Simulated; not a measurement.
# S2TlCo2, r2SCAN +U: a self-consistent calculation at fixed positions

Program: an electronic-structure code (development build), plane waves with its own PAW datasets. The cell is strained, with displaced atoms. It was generated, and needn't be a real material.

## Input

Lengths are in Å, energies in eV and positions fractional. Keys for the starting density, mixing and convergence are left out.

```yaml
crystal:
  lattice:
    - [0.002016, 3.75126, 0.00779]
    - [3.7167, 0.002016, 0.003949]
    - [1.85252, 1.863148, -6.446626]
  atoms:
    - { symbol: S, position: [0.358585, 0.278527, 0.340714], spin: 0.0 }
    - { symbol: S, position: [0.666363, 0.667325, 0.691109], spin: 0.0 }
    - { symbol: Tl, position: [0.963162, 0.033317, 0.045318], spin: 0.0 }
    - { symbol: Co, position: [0.751047, 0.234161, 0.494958], spin: 3.0 }
    - { symbol: Co, position: [0.290757, 0.73941, 0.468259], spin: 3.0 }
kpoints:
  mp_grid: { grid: [5, 5, 3], shift: [0.0, 0.5, 0.0] }
magnetization:
  spin_polarized: true
scf:
  occupations: { method: fermi_dirac, width: 0.0152 }
  lower_state_search: full
hamiltonian:
  pseudopotentials: { kind: paw }
  xc: r2scan
  hubbard:
    projectors: atomic
    sites: [{ species: Co, l: d, u: 5.55, j: 0.77 }]
basis:
  ecutwfc: 500
```

## Result

- Free energy: -23530.2710 eV per cell, -4706.0542 eV per atom (its zero depends on the PAW datasets)
- Energy extrapolated to zero smearing: -23530.2708 eV per cell
- Valence electrons: 59
- k-points at the start of the run: 38
- Spin: collinear
- Total spin moment of the cell: about 0.1 μB

Electrons near each atom are the smooth valence density's integral over a sphere (radii in Å: S 1.32, Tl 1.40, Co 1.39). The spheres may overlap, only waves up to 11 Å⁻¹ are summed, and the values aren't ionic charges. The spin moments are the program's own, from other spheres that don't overlap.

| Atom | Electrons | Spin moment, μB |
|---|---|---|
| S 1 | 6.27 | 0.01 |
| S 2 | 5.57 | 0.02 |
| Tl 3 | 11.17 | 0.00 |
| Co 4 | 17.34 | -1.70 |
| Co 5 | 17.41 | 1.70 |

Long-wave Fourier components of the smooth valence density, as the integral over the cell of the density times exp(-iG·r), in electrons:

| h k l | d, Å | Re | Im |
|---|---|---|---|
| 0 0 1 | 6.452 | -25.1 | -6.21 |
| 1 0 0 | 3.606 | 0.71 | 2.62 |
| 1 0 1 | 3.598 | 6.00 | 0.12 |
| 0 1 0 | 3.574 | 6.08 | -2.02 |
| 0 1 1 | 3.570 | 4.30 | -3.79 |
| 0 0 2 | 3.226 | 27.8 | 2.60 |
| 1 0 -1 | 2.833 | 15.3 | 2.05 |
| 1 0 2 | 2.821 | 11.8 | -3.35 |
| 0 1 -1 | 2.815 | 8.53 | 1.83 |
| 0 1 2 | 2.809 | 5.60 | -5.77 |
| 1 1 1 | 2.642 | -13.6 | -3.16 |
| 1 -1 0 | 2.639 | -13.6 | 6.47 |
| 1 1 0 | 2.449 | 25.7 | -1.11 |
| 1 -1 -1 | 2.444 | 24.2 | -3.43 |

This state isn't known to be the ground state.
